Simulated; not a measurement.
# Sn3Sr2Cu2, PBE: a self-consistent calculation at fixed positions

Program: an electronic-structure code (development build), plane waves with its own PAW datasets. The cell is a crystal's, with a point defect. It was generated, and needn't be a real material.

## Input

Lengths are in Å, energies in eV and positions fractional. Keys for the starting density, mixing and convergence are left out.

```yaml
crystal:
  lattice:
    - [4.644235, 0.045543, -0.01492]
    - [2.224704, -9.574245, 0.031195]
    - [0.014756, 0.017874, -4.535944]
  atoms:
    - { symbol: Sn, position: [0.053447, 0.925202, 0.744171] }
    - { symbol: Sn, position: [0.951699, 0.095921, 0.224291] }
    - { symbol: Sr, position: [0.422848, 0.229495, 0.786067] }
    - { symbol: Sr, position: [0.616086, 0.794674, 0.273821] }
    - { symbol: Sn, position: [0.246565, 0.494227, 0.318551] }
    - { symbol: Cu, position: [0.122617, 0.683828, 0.742307] }
    - { symbol: Cu, position: [0.818021, 0.337029, 0.267738] }
kpoints:
  mp_grid: { grid: [4, 2, 4], shift: [0.0, 0.5, 0.5] }
magnetization:
  spin_polarized: false
scf:
  occupations: { method: fermi_dirac }
  lower_state_search: "off"
hamiltonian:
  pseudopotentials: { kind: paw }
  xc: pbe
basis:
  ecutwfc: 420
```

## Result

- Free energy: -38412.5068 eV per cell, -5487.5010 eV per atom (its zero depends on the PAW datasets)
- Energy extrapolated to zero smearing: -38412.4391 eV per cell
- Valence electrons: 100
- k-points at the start of the run: 16
- Spin: not polarised

Electrons near each atom are the smooth valence density's integral over a sphere (radii in Å: Sn 1.40, Sr 1.40, Cu 1.40). The spheres may overlap, only waves up to 11 Å⁻¹ are summed, and the values aren't ionic charges.

| Atom | Electrons |
|---|---|
| Sn 1 | 12.44 |
| Sn 2 | 12.46 |
| Sr 3 | 8.04 |
| Sr 4 | 8.00 |
| Sn 5 | 12.23 |
| Cu 6 | 18.47 |
| Cu 7 | 18.49 |

Long-wave Fourier components of the smooth valence density, as its integral over the cell times exp(-iG·r), in electrons:

| h k l | d, Å | Re | Im |
|---|---|---|---|
| 0 1 0 | 9.595 | -4.00 | -1.13 |
| 0 2 0 | 4.798 | -10.3 | 3.87 |
| 0 0 1 | 4.536 | -5.34 | -9.71 |
| 1 0 0 | 4.534 | 28.6 | -6.18 |
| 1 1 0 | 4.493 | 25.9 | 12.8 |
| 0 1 -1 | 4.113 | 34.2 | -13.4 |
| 0 1 1 | 4.088 | -21.2 | 8.54 |
| 1 -1 0 | 3.794 | -13.2 | 2.17 |
| 1 2 0 | 3.723 | -11.1 | -15.0 |
| 0 2 -1 | 3.309 | -16.3 | 6.07 |
| 0 2 1 | 3.283 | 11.3 | -13.0 |
| 1 0 1 | 3.220 | 26.4 | 5.91 |
| 1 1 1 | 3.199 | -28.7 | -3.02 |
| 0 3 0 | 3.199 | 14.3 | -5.29 |

This state isn't known to be the ground state.
